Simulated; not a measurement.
# S6Lu4, LDA with spin-orbit coupling: a self-consistent calculation at fixed positions

Program: an electronic-structure code (development build), plane waves with its own PAW datasets. The cell is strained, with displaced atoms. It was generated, and needn't be a real material.

## Input

Lengths are in Å, energies in eV and positions fractional. Keys for the starting density, mixing and convergence are left out.

```yaml
crystal:
  lattice:
    - [3.191613, -1.951115, -5.350517]
    - [-3.050765, 5.651225, -0.013214]
    - [4.045962, 2.078406, 5.254916]
  atoms:
    - { symbol: S, position: [0.527749, 0.921285, 0.797964] }
    - { symbol: S, position: [0.818846, 0.624769, 0.737019] }
    - { symbol: S, position: [0.153797, 0.207207, 0.690124] }
    - { symbol: S, position: [0.484846, 0.041116, 0.222402] }
    - { symbol: S, position: [0.17928, 0.414389, 0.238809] }
    - { symbol: S, position: [0.824649, 0.743936, 0.261965] }
    - { symbol: Lu, position: [0.714179, 0.375045, 0.058671] }
    - { symbol: Lu, position: [0.316997, 0.121562, 0.443433] }
    - { symbol: Lu, position: [0.296334, 0.657945, 0.954016] }
    - { symbol: Lu, position: [0.683177, 0.872102, 0.552541] }
kpoints:
  mp_grid: { grid: [4, 4, 3], shift: [0.5, 0.5, 0.5] }
magnetization:
  noncollinear: true
  spin_orbit: true
scf:
  occupations: { method: fermi_dirac }
hamiltonian:
  pseudopotentials: { kind: paw_fr }
  xc: lda
basis:
  ecutwfc: 420
```

## Result

- Free energy: -63272.1494 eV per cell, -6327.2149 eV per atom (its zero depends on the PAW datasets)
- Energy extrapolated to zero smearing: -63272.1494 eV per cell
- Valence electrons: 136
- k-points at the start of the run: 24
- Spin: spinor wavefunctions, with every site's spin moment under 0.01 μB

Electrons near each atom are the smooth valence density's integral over a sphere (radii in Å: S 1.32, Lu 1.40). The spheres may overlap, only waves up to 11 Å⁻¹ are summed, and the values aren't ionic charges.

| Atom | Electrons |
|---|---|
| S 1 | 5.60 |
| S 2 | 5.44 |
| S 3 | 5.45 |
| S 4 | 5.64 |
| S 5 | 5.40 |
| S 6 | 5.51 |
| Lu 7 | 23.04 |
| Lu 8 | 23.03 |
| Lu 9 | 23.13 |
| Lu 10 | 23.27 |

Long-wave Fourier components of the smooth valence density, as the integral over the cell of the density times exp(-iG·r), in electrons:

| h k l | d, Å | Re | Im |
|---|---|---|---|
| 0 0 1 | 6.032 | 0.22 | -2.65 |
| 1 -1 0 | 5.407 | -7.45 | -1.23 |
| 0 1 0 | 5.354 | 5.91 | 5.63 |
| 1 0 -1 | 5.327 | 4.50 | -0.44 |
| 1 0 0 | 4.928 | -28.4 | 1.07 |
| 0 1 -1 | 4.729 | -30.7 | 0.55 |
| 1 -1 -1 | 4.666 | -17.6 | -2.50 |
| 1 -1 1 | 3.593 | -57.4 | 1.42 |
| 0 1 1 | 3.535 | -64.1 | 5.56 |
| 1 0 -2 | 3.444 | -59.4 | 0.63 |
| 2 -1 -1 | 3.259 | 60.7 | 2.73 |
| 1 1 -1 | 3.256 | 63.5 | -3.32 |
| 1 -2 0 | 3.211 | 57.7 | 5.24 |
| 1 0 1 | 3.130 | 2.02 | 0.50 |

This state isn't known to be the ground state.
